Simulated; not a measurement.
# O4La2, PBE with spin-orbit coupling: a self-consistent calculation at fixed positions

Program: an electronic-structure code (development build), plane waves with its own PAW datasets. The cell is a known structure type with other elements put in, then strained and with its atoms displaced. It was generated, and needn't be a real material.

## Input

Lengths are in Å, energies in eV and positions fractional. Keys for the starting density, mixing and convergence are left out.

```yaml
crystal:
  lattice:
    - [4.998952, 0.022579, 0.045851]
    - [0.022579, 4.992525, -0.010981]
    - [0.029952, -0.007173, 3.263171]
  atoms:
    - { symbol: O, position: [0.309217, 0.311758, 0.990673] }
    - { symbol: O, position: [0.187452, 0.800169, 0.514373] }
    - { symbol: O, position: [0.701512, 0.705665, 0.997011] }
    - { symbol: O, position: [0.804316, 0.196168, 0.49825] }
    - { symbol: La, position: [0.001269, 0.996608, 0.007802] }
    - { symbol: La, position: [0.496283, 0.503711, 0.494364] }
kpoints:
  mp_grid: { grid: [4, 4, 6], shift: [0.0, 0.5, 0.0] }
magnetization:
  noncollinear: true
  spin_orbit: true
scf:
  occupations: { method: fermi_dirac }
hamiltonian:
  pseudopotentials: { kind: paw_fr }
  xc: pbe
basis:
  ecutwfc: 420
```

## Result

- Free energy: -14781.3106 eV per cell, -2463.5518 eV per atom (its zero depends on the PAW datasets)
- Energy extrapolated to zero smearing: -14781.2550 eV per cell
- Valence electrons: 46
- k-points at the start of the run: 48
- Spin: spinor wavefunctions, with every site's spin moment under 0.01 μB

Electrons near each atom are the smooth valence density's integral over a sphere (radii in Å: O 0.95, La 1.40). The spheres may overlap, only waves up to 11 Å⁻¹ are summed, and the values aren't ionic charges.

| Atom | Electrons |
|---|---|
| O 1 | 5.77 |
| O 2 | 5.80 |
| O 3 | 5.76 |
| O 4 | 5.75 |
| La 5 | 9.02 |
| La 6 | 8.98 |

Long-wave Fourier components of the smooth valence density, as its integral over the cell times exp(-iG·r), in electrons:

| h k l | d, Å | Re | Im |
|---|---|---|---|
| 1 0 0 | 4.998 | 0.30 | 0.01 |
| 0 1 0 | 4.992 | -0.07 | 0.56 |
| 1 1 0 | 3.548 | 12.7 | 1.12 |
| 1 -1 0 | 3.516 | 12.7 | 0.19 |
| 0 0 1 | 3.263 | 0.01 | 0.35 |
| 1 0 1 | 2.755 | 1.77 | 0.03 |
| 0 1 -1 | 2.737 | 1.76 | 0.18 |
| 0 1 1 | 2.725 | 1.21 | 0.06 |
| 1 0 -1 | 2.709 | 0.48 | 0.09 |
| 2 0 0 | 2.499 | -6.11 | 0.19 |
| 0 2 0 | 2.496 | -6.55 | 0.52 |
| 1 1 1 | 2.414 | -13.7 | 0.13 |
| 1 -1 1 | 2.411 | 13.7 | -0.13 |
| 1 1 -1 | 2.390 | -13.3 | 0.43 |

This state isn't known to be the ground state.
